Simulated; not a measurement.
# Lu2As2O8, PBE: a self-consistent calculation at fixed positions

Program: an electronic-structure code (development build), plane waves with its own PAW datasets. The cell is strained, with displaced atoms. It was generated, and needn't be a real material.

## Input

Lengths are in Å, energies in eV and positions fractional. Keys for the starting density, mixing and convergence are left out.

```yaml
crystal:
  lattice:
    - [-3.484711, 3.607614, 3.227616]
    - [3.471343, -3.567002, 3.167377]
    - [3.498165, 3.580456, -3.182295]
  atoms:
    - { symbol: Lu, position: [0.869523, 0.116016, 0.744894] }
    - { symbol: Lu, position: [0.125577, 0.876114, 0.252919] }
    - { symbol: As, position: [0.614579, 0.367311, 0.236459] }
    - { symbol: As, position: [0.386135, 0.625389, 0.751158] }
    - { symbol: O, position: [0.648677, 0.199721, 0.44048] }
    - { symbol: O, position: [0.198419, 0.273364, 0.573848] }
    - { symbol: O, position: [0.267383, 0.192972, 0.062467] }
    - { symbol: O, position: [0.19451, 0.624388, 0.925468] }
    - { symbol: O, position: [0.366829, 0.787781, 0.558329] }
    - { symbol: O, position: [0.805415, 0.369497, 0.060294] }
    - { symbol: O, position: [0.73899, 0.800523, 0.922245] }
    - { symbol: O, position: [0.813444, 0.749331, 0.437457] }
kpoints:
  mp_grid: { grid: [4, 4, 4], shift: [0.5, 0.5, 0.0] }
magnetization:
  spin_polarized: false
scf:
  occupations: { method: fermi_dirac }
  lower_state_search: "off"
hamiltonian:
  pseudopotentials: { kind: paw }
  xc: pbe
basis:
  ecutwfc: 420
```

## Result

- Free energy: -43724.1472 eV per cell, -3643.6789 eV per atom (its zero depends on the PAW datasets)
- Energy extrapolated to zero smearing: -43724.1472 eV per cell
- Valence electrons: 128
- k-points at the start of the run: 32
- Spin: not polarised

Electrons near each atom are the smooth valence density's integral over a sphere (radii in Å: Lu 1.40, As 1.40, O 0.95). The spheres may overlap, only waves up to 11 Å⁻¹ are summed, and the values aren't ionic charges.

| Atom | Electrons |
|---|---|
| Lu 1 | 22.93 |
| Lu 2 | 22.81 |
| As 3 | 15.98 |
| As 4 | 16.65 |
| O 5 | 5.70 |
| O 6 | 5.85 |
| O 7 | 5.78 |
| O 8 | 5.76 |
| O 9 | 5.78 |
| O 10 | 5.76 |
| O 11 | 5.78 |
| O 12 | 5.73 |

Long-wave Fourier components of the smooth valence density, as the integral over the cell of the density times exp(-iG·r), in electrons:

| h k l | d, Å | Re | Im |
|---|---|---|---|
| 0 0 1 | 5.013 | -0.29 | 1.32 |
| 1 -1 0 | 4.994 | 1.38 | 1.02 |
| 1 0 0 | 4.808 | 10.3 | 0.71 |
| 0 1 -1 | 4.748 | -11.3 | -0.70 |
| 1 0 -1 | 4.722 | 11.0 | 0.53 |
| 0 1 0 | 4.702 | 11.8 | 0.50 |
| 1 -1 1 | 3.594 | -65.4 | -0.98 |
| 1 -1 -1 | 3.485 | 64.8 | -3.74 |
| 1 1 -1 | 3.197 | -0.74 | -0.20 |
| 1 0 1 | 2.872 | -3.06 | -0.32 |
| 2 -1 0 | 2.869 | -1.68 | -1.28 |
| 0 1 -2 | 2.850 | 2.10 | -1.82 |
| 1 -2 1 | 2.839 | 0.84 | 1.00 |
| 2 -1 -1 | 2.822 | -0.53 | 1.29 |

This state isn't known to be the ground state.
